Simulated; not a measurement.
# V2F6Mg, r2SCAN: a self-consistent calculation at fixed positions

Program: an electronic-structure code (development build), plane waves with its own PAW datasets. The cell is a known structure type with other elements put in, at an estimated volume. It was generated, and needn't be a real material.

## Input

Lengths are in Å, energies in eV and positions fractional. Keys for the starting density, mixing and convergence are left out.

```yaml
crystal:
  lattice:
    - [0.0, 3.736022, 0.0]
    - [4.949536, -1.868011, 0.0]
    - [2.663223, 0.0, -6.668671]
  atoms:
    - { symbol: V, position: [0.80514, 0.61028, 0.6564] }
    - { symbol: V, position: [0.19486, 0.38972, 0.3436] }
    - { symbol: F, position: [0.9607, 0.9214, 0.7236] }
    - { symbol: F, position: [0.0393, 0.0786, 0.2764] }
    - { symbol: Mg, position: [0.0, 0.0, 0.0] }
    - { symbol: F, position: [0.693, 0.386, 0.4348] }
    - { symbol: F, position: [0.307, 0.614, 0.5652] }
    - { symbol: F, position: [0.6517, 0.3034, 0.8867] }
    - { symbol: F, position: [0.3483, 0.6966, 0.1133] }
kpoints:
  mp_grid: { grid: [5, 4, 3], shift: [0.0, 0.5, 0.5] }
magnetization:
  spin_polarized: false
scf:
  occupations: { method: cold, width: 0.0108 }
  lower_state_search: "off"
hamiltonian:
  pseudopotentials: { kind: paw }
  xc: r2scan
basis:
  ecutwfc: 500
```

## Result

- Free energy: -12621.8874 eV per cell, -1402.4319 eV per atom (its zero depends on the PAW datasets)
- Energy extrapolated to zero smearing: -12621.8875 eV per cell
- Valence electrons: 78
- k-points at the start of the run: 30
- Spin: not polarised

Electrons near each atom are the smooth valence density's integral over a sphere (radii in Å: V 1.40, F 0.96, Mg 1.40). The spheres may overlap, only waves up to 11 Å⁻¹ are summed, and the values aren't ionic charges.

| Atom | Electrons |
|---|---|
| V 1 | 13.23 |
| V 2 | 13.23 |
| F 3 | 6.80 |
| F 4 | 6.80 |
| Mg 5 | 8.75 |
| F 6 | 6.79 |
| F 7 | 6.79 |
| F 8 | 6.80 |
| F 9 | 6.80 |

Long-wave Fourier components of the smooth valence density, as its integral over the cell times exp(-iG·r), in electrons:

| h k l | d, Å | Re | Im |
|---|---|---|---|
| 0 0 1 | 6.669 | -8.26 | 0.00 |
| 0 1 1 | 4.682 | 8.28 | 0.00 |
| 0 1 0 | 4.596 | -10.4 | 0.00 |
| 1 0 0 | 3.461 | 14.0 | 0.00 |
| 1 -1 0 | 3.461 | 14.0 | 0.00 |
| 0 1 2 | 3.354 | 25.1 | 0.00 |
| 0 0 2 | 3.334 | -1.00 | 0.00 |
| 1 0 1 | 3.264 | -17.6 | 0.00 |
| 1 -1 -1 | 3.264 | -17.6 | 0.00 |
| 0 1 -1 | 3.261 | 28.8 | 0.00 |
| 1 0 -1 | 2.910 | 18.1 | 0.00 |
| 1 -1 1 | 2.910 | 18.1 | 0.00 |
| 1 0 2 | 2.589 | -9.08 | 0.00 |
| 1 -1 -2 | 2.589 | -9.08 | 0.00 |

This state isn't known to be the ground state.
